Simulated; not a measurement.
# Ca2O4H4, a composed functional: a self-consistent calculation at fixed positions

Program: an electronic-structure code (development build), plane waves with its own PAW datasets. The cell is strained, with displaced atoms. It was generated, and needn't be a real material.

## Input

Lengths are in Å, energies in eV and positions fractional. Keys for the starting density, mixing and convergence are left out.

```yaml
crystal:
  lattice:
    - [0.044745, 6.40579, -0.046595]
    - [-3.657217, -0.025839, 0.004253]
    - [-0.005811, -0.036754, 4.974614]
  atoms:
    - { symbol: Ca, position: [0.99695, 0.998679, 0.004482] }
    - { symbol: Ca, position: [0.500164, 0.502589, 0.998093] }
    - { symbol: O, position: [0.332239, 0.005103, 0.747067] }
    - { symbol: O, position: [0.836386, 0.499844, 0.748658] }
    - { symbol: O, position: [0.167342, 0.497565, 0.257382] }
    - { symbol: O, position: [0.668706, 0.00427, 0.255236] }
    - { symbol: H, position: [0.335738, 0.998162, 0.55146] }
    - { symbol: H, position: [0.829779, 0.497402, 0.549863] }
    - { symbol: H, position: [0.167015, 0.499617, 0.449163] }
    - { symbol: H, position: [0.66569, 0.994749, 0.446866] }
kpoints:
  mp_grid: { grid: [3, 5, 4], shift: [0.0, 0.5, 0.0] }
magnetization:
  spin_polarized: false
scf:
  occupations: { method: fermi_dirac, width: 0.0258 }
  lower_state_search: "off"
hamiltonian:
  pseudopotentials: { kind: paw }
  xc: { exchange: { rpw86: 0.68, slater: 0.32 }, correlation: pbe }
basis:
  ecutwfc: 420
```

## Result

- Free energy: -5948.8033 eV per cell, -594.8803 eV per atom (its zero depends on the PAW datasets)
- Energy extrapolated to zero smearing: -5948.8033 eV per cell
- Valence electrons: 48
- k-points at the start of the run: 31
- Spin: not polarised

Electrons near each atom are the smooth valence density's integral over a sphere (radii in Å: Ca 1.40, O 0.95, H 0.66). The spheres may overlap, only waves up to 11 Å⁻¹ are summed, and the values aren't ionic charges.

| Atom | Electrons |
|---|---|
| Ca 1 | 8.44 |
| Ca 2 | 8.43 |
| O 3 | 5.79 |
| O 4 | 5.78 |
| O 5 | 5.81 |
| O 6 | 5.81 |
| H 7 | 1.03 |
| H 8 | 0.99 |
| H 9 | 1.08 |
| H 10 | 1.08 |

Long-wave Fourier components of the smooth valence density, as its integral over the cell times exp(-iG·r), in electrons:

| h k l | d, Å | Re | Im |
|---|---|---|---|
| 1 0 0 | 6.405 | 0.15 | 0.12 |
| 0 0 1 | 4.974 | 11.9 | -0.13 |
| 1 0 -1 | 3.957 | -0.10 | 0.44 |
| 1 0 1 | 3.901 | 0.10 | 0.04 |
| 0 1 0 | 3.657 | 0.00 | -0.21 |
| 2 0 0 | 3.202 | 1.26 | 0.34 |
| 1 -1 0 | 3.195 | 1.40 | 0.15 |
| 1 1 0 | 3.157 | 1.21 | 0.22 |
| 0 1 1 | 2.949 | -0.02 | -0.08 |
| 0 1 -1 | 2.943 | 0.05 | 0.37 |
| 2 0 -1 | 2.711 | 26.6 | 0.24 |
| 1 -1 -1 | 2.700 | -3.84 | -0.03 |
| 1 -1 1 | 2.677 | 26.4 | -0.10 |
| 2 0 1 | 2.675 | -3.72 | 0.51 |

This state isn't known to be the ground state.
